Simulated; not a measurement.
# PbPr3, PBE: a self-consistent calculation at fixed positions

Program: an electronic-structure code (development build), plane waves with its own PAW datasets. The cell matches entry 1522502 of the Crystallography Open Database, at 1.030 times its volume per atom.

## Input

Lengths are in Å, energies in eV and positions fractional. Keys for the starting density, mixing and convergence are left out.

```yaml
crystal:
  lattice:
    - [4.99688902, 0.0, 0.0]
    - [0.0, 4.99688902, 0.0]
    - [0.0, 0.0, 4.99688902]
  atoms:
    - { symbol: Pb, position: [0.0, 0.0, 0.0], spin: 0.0 }
    - { symbol: Pr, position: [0.0, 0.5, 0.5], spin: 2.0 }
    - { symbol: Pr, position: [0.5, 0.0, 0.5], spin: 2.0 }
    - { symbol: Pr, position: [0.5, 0.5, 0.0], spin: 2.0 }
kpoints:
  mp_grid: { grid: [4, 4, 4], shift: [0.0, 0.0, 0.0] }
magnetization:
  spin_polarized: true
scf:
  occupations: { method: cold, width: 0.0257 }
hamiltonian:
  pseudopotentials: { kind: paw }
  xc: pbe
basis:
  ecutwfc: 420
```

## Result

- Free energy: -32711.3571 eV per cell, -8177.8393 eV per atom (its zero depends on the PAW datasets)
- Energy extrapolated to zero smearing: -32711.3574 eV per cell
- Valence electrons: 53
- k-points at the start of the run: 36 (the crystal's symmetry wasn't imposed)
- Spin: collinear
- Total spin moment of the cell: about 8.6 μB

Electrons near each atom are the smooth valence density's integral over a sphere (radii in Å: Pb 1.40, Pr 1.40). The spheres may overlap, only waves up to 11 Å⁻¹ are summed, and the values aren't ionic charges. The spin moments are the program's own, from other spheres that don't overlap.

| Atom | Electrons | Spin moment, μB |
|---|---|---|
| Pb 1 | 12.14 | -0.05 |
| Pr 2 | 10.52 | 2.60 |
| Pr 3 | 10.53 | 2.60 |
| Pr 4 | 10.52 | 2.58 |

Long-wave Fourier components of the smooth valence density, as its integral over the cell times exp(-iG·r), in electrons:

| h k l | d, Å | Re | Im |
|---|---|---|---|
| 0 0 1 | 4.997 | 1.65 | 0.00 |
| 0 1 0 | 4.997 | 1.65 | 0.00 |
| 1 0 0 | 4.997 | 1.66 | 0.00 |
| 0 1 1 | 3.533 | 1.97 | 0.00 |
| 0 1 -1 | 3.533 | 1.97 | 0.00 |
| 1 0 1 | 3.533 | 1.97 | 0.00 |
| 1 0 -1 | 3.533 | 1.98 | 0.00 |
| 1 1 0 | 3.533 | 1.97 | 0.00 |
| 1 -1 0 | 3.533 | 1.97 | 0.00 |
| 1 1 1 | 2.885 | 23.0 | 0.00 |
| 1 1 -1 | 2.885 | 23.0 | 0.00 |
| 1 -1 1 | 2.885 | 23.0 | 0.00 |
| 1 -1 -1 | 2.885 | 23.0 | 0.00 |
| 0 0 2 | 2.498 | 18.6 | 0.00 |

A later search on this cell and these settings reached a state 1.2 meV per atom lower, so the state above isn't the ground state. An open f shell has many self-consistent states, and a run often ends in a higher one.
